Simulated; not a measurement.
# O2SrCu, a composed functional: a self-consistent calculation at fixed positions

Program: an electronic-structure code (development build), plane waves with its own PAW datasets. The cell is a known structure type with other elements put in, at an estimated volume. It was generated, and needn't be a real material.

## Input

Lengths are in Å, energies in eV and positions fractional. Keys for the starting density, mixing and convergence are left out.

```yaml
crystal:
  lattice:
    - [0.0, 3.08615927, 0.0]
    - [3.03760124, -1.54307964, 0.0]
    - [-0.61480451, 1.54307964, -5.73555204]
  atoms:
    - { symbol: O, position: [0.278, 0.761, 0.205] }
    - { symbol: O, position: [0.722, 0.239, 0.795] }
    - { symbol: Sr, position: [0.5, 0.5, 0.5] }
    - { symbol: Cu, position: [0.0, 0.0, 0.0], spin: 1.0 }
kpoints:
  mp_grid: { grid: [7, 6, 3], shift: [0, 0, 0] }
magnetization:
  spin_polarized: true
scf:
  occupations: { method: fermi_dirac }
hamiltonian:
  pseudopotentials: { kind: paw }
  xc: { preset: r2scan0, exx: 0.143 }
basis:
  ecutwfc: 500
```

## Result

- Free energy: -11322.8361 eV per cell, -2830.7090 eV per atom (its zero depends on the PAW datasets)
- Energy extrapolated to zero smearing: -11322.8361 eV per cell
- Valence electrons: 41
- k-points at the start of the run: 64
- Spin: collinear
- Total spin moment of the cell: about 1.0 μB

Electrons near each atom are the smooth valence density's integral over a sphere (radii in Å: O 0.95, Sr 1.40, Cu 1.40). The spheres may overlap, only waves up to 11 Å⁻¹ are summed, and the values aren't ionic charges. The spin moments are the program's own, from other spheres that don't overlap.

| Atom | Electrons | Spin moment, μB |
|---|---|---|
| O 1 | 5.67 | 0.14 |
| O 2 | 5.67 | 0.14 |
| Sr 3 | 8.14 | 0.00 |
| Cu 4 | 18.29 | 0.74 |

Long-wave Fourier components of the smooth valence density, as the integral over the cell of the density times exp(-iG·r), in electrons:

| h k l | d, Å | Re | Im |
|---|---|---|---|
| 0 0 1 | 5.736 | 12.9 | 0.00 |
| 0 1 0 | 3.020 | 10.4 | 0.00 |
| 0 0 2 | 2.868 | 11.0 | 0.00 |
| 0 1 -1 | 2.798 | 10.1 | 0.00 |
| 1 -1 1 | 2.703 | 8.21 | 0.00 |
| 1 0 0 | 2.703 | 8.21 | 0.00 |
| 1 0 1 | 2.644 | 9.30 | 0.00 |
| 1 -1 0 | 2.644 | 9.30 | 0.00 |
| 0 1 1 | 2.562 | 25.0 | 0.00 |
| 1 0 -1 | 2.285 | 22.2 | 0.00 |
| 1 -1 2 | 2.285 | 22.2 | 0.00 |
| 0 1 -2 | 2.200 | 5.41 | 0.00 |
| 1 0 2 | 2.182 | 6.81 | 0.00 |
| 1 -1 -1 | 2.182 | 6.81 | 0.00 |

This state isn't known to be the ground state.
